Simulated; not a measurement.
# S4Rb4Zr2, a composed functional: a self-consistent calculation at fixed positions

Program: an electronic-structure code (development build), plane waves with its own PAW datasets. The cell is a known structure type with other elements put in, at an estimated volume. It was generated, and needn't be a real material.

## Input

Lengths are in Å, energies in eV and positions fractional. Keys for the starting density, mixing and convergence are left out.

```yaml
crystal:
  lattice:
    - [0.0, 0.0, 6.397396]
    - [7.234799, 0.0, 0.0]
    - [3.6174, 6.676869, -3.198698]
  atoms:
    - { symbol: S, position: [0.8996, 0.2877, 0.7992] }
    - { symbol: S, position: [0.1004, 0.7123, 0.2008] }
    - { symbol: S, position: [0.6004, 0.0869, 0.2008] }
    - { symbol: S, position: [0.3996, 0.9131, 0.7992] }
    - { symbol: Rb, position: [0.14885, 0.19605, 0.2977] }
    - { symbol: Rb, position: [0.85115, 0.80395, 0.7023] }
    - { symbol: Rb, position: [0.35115, 0.49375, 0.7023] }
    - { symbol: Rb, position: [0.64885, 0.50625, 0.2977] }
    - { symbol: Zr, position: [0.25, 0.0, 0.0] }
    - { symbol: Zr, position: [0.75, 0.0, 0.0] }
kpoints:
  mp_grid: { grid: [2, 2, 2], shift: [0, 0, 0] }
magnetization:
  spin_polarized: false
scf:
  occupations: { method: cold, width: 0.0416 }
hamiltonian:
  pseudopotentials: { kind: paw }
  xc: { exchange: pbe, correlation: pbe, exx: { coeff: 0.139 } }
basis:
  ecutwfc: 420
```

## Result

The hybrid ran on the mesh above. Its free energy and density were then corrected to a 3×3×3 mesh, by adding the change that a PBE run showed between the two meshes.

- Free energy: -25064.9477 eV per cell, -2506.4948 eV per atom (its zero depends on the PAW datasets)
- Valence electrons: 84
- k-points at the start of the run: 5
- Spin: not polarised

Electrons near each atom are the smooth valence density's integral over a sphere (radii in Å: S 1.32, Rb 1.40, Zr 1.40). The spheres may overlap, only waves up to 11 Å⁻¹ are summed, and the values aren't ionic charges.

| Atom | Electrons |
|---|---|
| S 1 | 5.45 |
| S 2 | 5.45 |
| S 3 | 5.45 |
| S 4 | 5.45 |
| Rb 5 | 7.48 |
| Rb 6 | 7.48 |
| Rb 7 | 7.48 |
| Rb 8 | 7.48 |
| Zr 9 | 10.30 |
| Zr 10 | 10.30 |

Long-wave Fourier components of the smooth valence density, as its integral over the cell times exp(-iG·r), in electrons:

| h k l | d, Å | Re | Im |
|---|---|---|---|
| 0 0 1 | 6.677 | 18.1 | 0.00 |
| 0 1 0 | 6.361 | 16.9 | 0.00 |
| 0 1 1 | 6.361 | 16.9 | 0.00 |
| 1 1 1 | 3.893 | -3.71 | 0.00 |
| 1 1 -1 | 3.893 | 3.71 | 0.00 |
| 1 -1 0 | 3.893 | 3.71 | 0.00 |
| 1 -1 -2 | 3.893 | -3.71 | 0.00 |
| 0 1 2 | 3.791 | 24.5 | 0.00 |
| 0 1 -1 | 3.791 | 24.5 | 0.00 |
| 0 2 1 | 3.617 | -3.33 | 0.00 |
| 0 0 2 | 3.338 | -12.7 | 0.00 |
| 2 0 -1 | 3.199 | 17.3 | 0.00 |
| 0 2 0 | 3.181 | 12.1 | 0.00 |
| 0 2 2 | 3.181 | 12.1 | 0.00 |

This state isn't known to be the ground state.
